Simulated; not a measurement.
# Al4Pd2Sr2, RPBE with spin-orbit coupling: a self-consistent calculation at fixed positions

Program: an electronic-structure code (development build), plane waves with its own PAW datasets. The cell is a known structure type with other elements put in, then strained and with its atoms displaced. It was generated, and needn't be a real material.

## Input

Lengths are in Å, energies in eV and positions fractional. Keys for the starting density, mixing and convergence are left out.

```yaml
crystal:
  lattice:
    - [4.044766, -0.045765, -0.004407]
    - [2.078409, -5.117223, -0.003866]
    - [0.007987, -0.002461, -7.624677]
  atoms:
    - { symbol: Al, position: [0.128939, 0.718434, 0.458577] }
    - { symbol: Al, position: [0.854931, 0.297932, 0.946986] }
    - { symbol: Al, position: [0.839813, 0.304169, 0.540352] }
    - { symbol: Al, position: [0.163377, 0.690448, 0.047257] }
    - { symbol: Pd, position: [0.296025, 0.436705, 0.756405] }
    - { symbol: Pd, position: [0.741258, 0.552546, 0.25463] }
    - { symbol: Sr, position: [0.436544, 0.1377, 0.249319] }
    - { symbol: Sr, position: [0.564781, 0.874352, 0.742024] }
kpoints:
  mp_grid: { grid: [5, 4, 3], shift: [0.5, 0.5, 0.0] }
magnetization:
  noncollinear: true
  spin_orbit: true
scf:
  occupations: { method: fermi_dirac }
hamiltonian:
  pseudopotentials: { kind: paw_fr }
  xc: rpbe
basis:
  ecutwfc: 420
```

## Result

- Free energy: -23233.6016 eV per cell, -2904.2002 eV per atom (its zero depends on the PAW datasets)
- Energy extrapolated to zero smearing: -23233.5305 eV per cell
- Valence electrons: 68
- k-points at the start of the run: 30
- Spin: spinor wavefunctions, with every site's spin moment under 0.01 μB

Electrons near each atom are the smooth valence density's integral over a sphere (radii in Å: Al 1.40, Pd 1.40, Sr 1.40). The spheres may overlap, only waves up to 11 Å⁻¹ are summed, and the values aren't ionic charges.

| Atom | Electrons |
|---|---|
| Al 1 | 2.09 |
| Al 2 | 2.12 |
| Al 3 | 2.13 |
| Al 4 | 2.10 |
| Pd 5 | 17.53 |
| Pd 6 | 17.52 |
| Sr 7 | 8.23 |
| Sr 8 | 8.22 |

Long-wave Fourier components of the smooth valence density, as its integral over the cell times exp(-iG·r), in electrons:

| h k l | d, Å | Re | Im |
|---|---|---|---|
| 0 0 1 | 7.625 | -0.29 | 0.05 |
| 0 1 0 | 5.093 | -20.9 | -1.33 |
| 0 1 1 | 4.237 | 1.59 | -0.01 |
| 0 1 -1 | 4.234 | -2.60 | -1.37 |
| 0 0 2 | 3.812 | -35.5 | 1.33 |
| 1 1 0 | 3.788 | -13.3 | 0.90 |
| 1 0 0 | 3.730 | -12.8 | 0.66 |
| 1 1 1 | 3.395 | -19.6 | 2.88 |
| 1 1 -1 | 3.389 | 20.1 | -0.99 |
| 1 0 1 | 3.353 | 20.0 | -4.04 |
| 1 0 -1 | 3.348 | -19.9 | 1.77 |
| 0 1 2 | 3.053 | 15.7 | -0.83 |
| 0 1 -2 | 3.051 | 14.6 | 2.88 |
| 1 1 2 | 2.690 | 11.5 | -0.50 |

This state isn't known to be the ground state.
